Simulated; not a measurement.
# Ti4O6, r2SCAN: a self-consistent calculation at fixed positions

Program: an electronic-structure code (development build), plane waves with its own PAW datasets. The cell is strained, with displaced atoms. It was generated, and needn't be a real material.

## Input

Lengths are in Å, energies in eV and positions fractional. Keys for the starting density, mixing and convergence are left out.

```yaml
crystal:
  lattice:
    - [5.34151812, 0.00692494, 0.02660101]
    - [2.9282771, 4.58104512, 0.18287963]
    - [2.945358, 1.77993702, 4.15962989]
  atoms:
    - { symbol: Ti, position: [0.09964151, 0.10756372, 0.09708704], spin: 1.0 }
    - { symbol: Ti, position: [0.40552002, 0.40021525, 0.39395179], spin: 1.0 }
    - { symbol: Ti, position: [0.89149849, 0.90676954, 0.90072053], spin: 1.0 }
    - { symbol: Ti, position: [0.60597082, 0.60363365, 0.60032088], spin: 1.0 }
    - { symbol: O, position: [0.70017714, 0.80651556, 0.24648861] }
    - { symbol: O, position: [0.25103139, 0.70350053, 0.79642318] }
    - { symbol: O, position: [0.80761169, 0.24657206, 0.69461322] }
    - { symbol: O, position: [0.29287771, 0.20001398, 0.75911048] }
    - { symbol: O, position: [0.75853434, 0.29524157, 0.20280756] }
    - { symbol: O, position: [0.20093857, 0.74957754, 0.29969723] }
kpoints:
  mp_grid: { grid: [4, 4, 5], shift: [0.5, 0.0, 0.0] }
magnetization:
  spin_polarized: true
scf:
  occupations: { method: methfessel_paxton, width: 0.1435 }
hamiltonian:
  pseudopotentials: { kind: paw }
  xc: r2scan
basis:
  ecutwfc: 500
```

## Result

- Free energy: -13406.1734 eV per cell, -1340.6173 eV per atom (its zero depends on the PAW datasets)
- Energy extrapolated to zero smearing: -13406.1738 eV per cell
- Valence electrons: 84
- k-points at the start of the run: 40
- Spin: collinear
- Total spin moment of the cell: about 0.0 μB

Electrons near each atom are the smooth valence density's integral over a sphere (radii in Å: Ti 1.40, O 0.95). The spheres may overlap, only waves up to 11 Å⁻¹ are summed, and the values aren't ionic charges. The spin moments are the program's own, from other spheres that don't overlap.

| Atom | Electrons | Spin moment, μB |
|---|---|---|
| Ti 1 | 16.58 | 0.06 |
| Ti 2 | 15.82 | -0.07 |
| Ti 3 | 16.38 | -0.06 |
| Ti 4 | 15.89 | 0.06 |
| O 5 | 6.70 | 0.00 |
| O 6 | 6.31 | 0.00 |
| O 7 | 6.61 | 0.00 |
| O 8 | 6.68 | 0.00 |
| O 9 | 6.48 | 0.00 |
| O 10 | 6.50 | 0.00 |

Long-wave Fourier components of the smooth valence density, as its integral over the cell times exp(-iG·r), in electrons:

| h k l | d, Å | Re | Im |
|---|---|---|---|
| 1 1 1 | 4.535 | 0.04 | -0.13 |
| 1 0 0 | 4.234 | 0.45 | 0.73 |
| 0 1 0 | 4.141 | 0.66 | -0.53 |
| 0 0 1 | 4.077 | 0.41 | -0.20 |
| 0 1 1 | 3.839 | 19.5 | -0.33 |
| 1 0 1 | 3.606 | 18.9 | -0.08 |
| 1 1 0 | 3.577 | 18.7 | -0.71 |
| 1 2 1 | 2.702 | -29.8 | 1.65 |
| 1 1 2 | 2.678 | -29.7 | -0.11 |
| 2 1 1 | 2.664 | -29.6 | 0.22 |
| 1 -1 0 | 2.582 | 17.3 | 1.50 |
| 1 0 -1 | 2.540 | 16.8 | -0.77 |
| 0 1 -1 | 2.432 | 16.8 | -0.94 |
| 1 2 2 | 2.376 | -0.31 | 0.09 |

This state isn't known to be the ground state.
